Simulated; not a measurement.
# K2CuBrF2, HSE06: a self-consistent calculation at fixed positions

Program: an electronic-structure code (development build), plane waves with its own PAW datasets. The cell is a known structure type with other elements put in, at an estimated volume. It was generated, and needn't be a real material.

## Input

Lengths are in Å, energies in eV and positions fractional. Keys for the starting density, mixing and convergence are left out.

```yaml
crystal:
  lattice:
    - [4.280228, 0.0, 0.0]
    - [-2.140114, 3.706791, 0.0]
    - [-2.140114, 1.235597, 9.803891]
  atoms:
    - { symbol: K, position: [0.7475, 0.2525, 0.2425] }
    - { symbol: K, position: [0.2525, 0.7475, 0.7575] }
    - { symbol: Cu, position: [0.5, 0.5, 0.5], spin: 1.0 }
    - { symbol: Br, position: [0.0, 0.0, 0.0] }
    - { symbol: F, position: [0.439, 0.561, 0.317] }
    - { symbol: F, position: [0.561, 0.439, 0.683] }
kpoints:
  mp_grid: { grid: [3, 3, 1], shift: [0, 0, 0] }
magnetization:
  spin_polarized: true
scf:
  occupations: { method: gaussian, width: 0.101 }
hamiltonian:
  pseudopotentials: { kind: paw }
  xc: hse06
basis:
  ecutwfc: 420
```

## Result

The hybrid ran on the mesh above. Its free energy and density were then corrected to a 5×5×2 mesh, by adding the change that a PBE run showed between the two meshes.

- Free energy: -14108.3704 eV per cell, -2351.3951 eV per atom (its zero depends on the PAW datasets)
- Valence electrons: 58
- k-points at the start of the run: 4
- Spin: collinear, with every site's spin moment under 0.01 μB

Electrons near each atom are the smooth valence density's integral over a sphere (radii in Å: K 1.40, Cu 1.40, Br 1.40, F 0.96). The spheres may overlap, only waves up to 11 Å⁻¹ are summed, and the values aren't ionic charges.

| Atom | Electrons |
|---|---|
| K 1 | 7.84 |
| K 2 | 7.84 |
| Cu 3 | 19.09 |
| Br 4 | 6.12 |
| F 5 | 6.75 |
| F 6 | 6.75 |

Long-wave Fourier components of the smooth valence density, as its integral over the cell times exp(-iG·r), in electrons:

| h k l | d, Å | Re | Im |
|---|---|---|---|
| 0 0 1 | 9.804 | -16.5 | 0.00 |
| 0 0 2 | 4.902 | -0.27 | 0.00 |
| 0 1 0 | 3.678 | -23.2 | 0.00 |
| 1 0 0 | 3.678 | -23.2 | 0.00 |
| 1 -1 -1 | 3.678 | -23.2 | 0.00 |
| 0 1 1 | 3.594 | 16.5 | 0.00 |
| 1 0 -1 | 3.594 | 16.5 | 0.00 |
| 1 -1 0 | 3.594 | 16.5 | 0.00 |
| 0 1 -1 | 3.310 | 30.0 | 0.00 |
| 1 0 1 | 3.310 | 30.0 | 0.00 |
| 1 -1 -2 | 3.310 | 30.0 | 0.00 |
| 0 0 3 | 3.268 | -2.17 | 0.00 |
| 0 1 2 | 3.136 | -8.66 | 0.00 |
| 1 0 -2 | 3.136 | -8.66 | 0.00 |

This state isn't known to be the ground state.
